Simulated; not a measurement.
# K2O2Hg, PBE: a self-consistent calculation at fixed positions

Program: an electronic-structure code (development build), plane waves with its own PAW datasets. The cell is a known structure type with other elements put in, then strained and with its atoms displaced. It was generated, and needn't be a real material.

## Input

Lengths are in Å, energies in eV and positions fractional. Keys for the starting density, mixing and convergence are left out.

```yaml
crystal:
  lattice:
    - [0.002007, 3.843434, 0.005636]
    - [3.813718, 0.002007, 0.011832]
    - [1.884808, 1.911739, -7.460045]
  atoms:
    - { symbol: K, position: [0.329852, 0.309799, 0.338136] }
    - { symbol: K, position: [0.635096, 0.650448, 0.66093] }
    - { symbol: O, position: [0.150538, 0.156629, 0.70289] }
    - { symbol: O, position: [0.878566, 0.867541, 0.27426] }
    - { symbol: Hg, position: [0.017418, 0.033889, 0.987565] }
kpoints:
  mp_grid: { grid: [5, 5, 3], shift: [0.0, 0.0, 0.0] }
magnetization:
  spin_polarized: false
scf:
  occupations: { method: fermi_dirac, width: 0.0535 }
  lower_state_search: "off"
hamiltonian:
  pseudopotentials: { kind: paw }
  xc: pbe
basis:
  ecutwfc: 420
```

## Result

- Free energy: -18023.9410 eV per cell, -3604.7882 eV per atom (its zero depends on the PAW datasets)
- Energy extrapolated to zero smearing: -18023.9410 eV per cell
- Valence electrons: 50
- k-points at the start of the run: 38
- Spin: not polarised

Electrons near each atom are the smooth valence density's integral over a sphere (radii in Å: K 1.40, O 0.95, Hg 1.40). The spheres may overlap, only waves up to 11 Å⁻¹ are summed, and the values aren't ionic charges.

| Atom | Electrons |
|---|---|
| K 1 | 7.89 |
| K 2 | 7.89 |
| O 3 | 5.52 |
| O 4 | 5.50 |
| Hg 5 | 18.57 |

Long-wave Fourier components of the smooth valence density, as the integral over the cell of the density times exp(-iG·r), in electrons:

| h k l | d, Å | Re | Im |
|---|---|---|---|
| 0 0 1 | 7.469 | 7.18 | 1.20 |
| 0 0 2 | 3.734 | -0.38 | 0.87 |
| 1 0 0 | 3.725 | 14.3 | -2.96 |
| 1 0 1 | 3.720 | 15.8 | -1.09 |
| 0 1 0 | 3.701 | 14.7 | -4.25 |
| 0 1 1 | 3.690 | 14.9 | -2.70 |
| 1 0 -1 | 3.047 | 14.7 | 0.04 |
| 1 0 2 | 3.038 | 14.3 | 1.31 |
| 0 1 -1 | 3.037 | 14.1 | -1.17 |
| 0 1 2 | 3.019 | 14.5 | 0.06 |
| 1 1 1 | 2.708 | 28.1 | -1.41 |
| 1 -1 0 | 2.706 | 28.6 | 0.92 |
| 1 1 0 | 2.551 | 4.91 | -4.02 |
| 1 -1 1 | 2.546 | 3.01 | 1.87 |

This state isn't known to be the ground state.
